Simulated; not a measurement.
# Se4AsCdCu2, PBE with spin-orbit coupling: a self-consistent calculation at fixed positions

Program: an electronic-structure code (development build), plane waves with its own PAW datasets. The cell is a known structure type with other elements put in, at an estimated volume. It was generated, and needn't be a real material.

## Input

Lengths are in Å, energies in eV and positions fractional. Keys for the starting density, mixing and convergence are left out.

```yaml
crystal:
  lattice:
    - [0.0, 5.820066, 0.0]
    - [5.820066, 0.0, 0.0]
    - [2.910033, 2.910033, -5.688624]
  atoms:
    - { symbol: Se, position: [0.39975, 0.39975, 0.7247] }
    - { symbol: Se, position: [0.60025, 0.12445, 0.2753] }
    - { symbol: Se, position: [0.87555, 0.87555, 0.7247] }
    - { symbol: Se, position: [0.12445, 0.60025, 0.2753] }
    - { symbol: As, position: [0.5, 0.5, 0.0] }
    - { symbol: Cd, position: [0.0, 0.0, 0.0] }
    - { symbol: Cu, position: [0.75, 0.25, 0.5] }
    - { symbol: Cu, position: [0.25, 0.75, 0.5] }
kpoints:
  mp_grid: { grid: [4, 4, 3], shift: [0.5, 0.5, 0.5] }
magnetization:
  noncollinear: true
  spin_orbit: true
scf:
  occupations: { method: fermi_dirac }
hamiltonian:
  pseudopotentials: { kind: paw_fr }
  xc: pbe
basis:
  ecutwfc: 420
```

## Result

- Free energy: -48243.2005 eV per cell, -6030.4001 eV per atom (its zero depends on the PAW datasets)
- Energy extrapolated to zero smearing: -48243.1513 eV per cell
- Valence electrons: 137
- k-points at the start of the run: 16
- Spin: spinor wavefunctions, with every site's spin moment under 0.01 μB

Electrons near each atom are the smooth valence density's integral over a sphere (radii in Å: Se 1.40, As 1.40, Cd 1.40, Cu 1.40). The spheres may overlap, only waves up to 11 Å⁻¹ are summed, and the values aren't ionic charges.

| Atom | Electrons |
|---|---|
| Se 1 | 15.07 |
| Se 2 | 15.07 |
| Se 3 | 15.07 |
| Se 4 | 15.07 |
| As 5 | 13.89 |
| Cd 6 | 18.70 |
| Cu 7 | 18.57 |
| Cu 8 | 18.57 |

Long-wave Fourier components of the smooth valence density, as its integral over the cell times exp(-iG·r), in electrons:

| h k l | d, Å | Re | Im |
|---|---|---|---|
| 0 0 1 | 5.689 | -13.3 | 0.00 |
| 0 1 0 | 5.181 | 1.72 | 0.00 |
| 0 1 1 | 5.181 | 1.72 | 0.00 |
| 1 0 0 | 5.181 | 1.72 | 0.00 |
| 1 0 1 | 5.181 | 1.72 | 0.00 |
| 1 1 1 | 4.115 | -4.79 | 0.00 |
| 1 -1 0 | 4.115 | -4.79 | 0.00 |
| 1 1 0 | 3.334 | 55.3 | 45.5 |
| 1 1 2 | 3.334 | 55.3 | -45.5 |
| 1 -1 1 | 3.334 | 55.3 | 45.5 |
| 1 -1 -1 | 3.334 | 55.3 | -45.5 |
| 0 1 2 | 3.177 | 6.61 | 0.00 |
| 0 1 -1 | 3.177 | 6.61 | 0.00 |
| 1 0 2 | 3.177 | 6.61 | 0.00 |

This state isn't known to be the ground state.
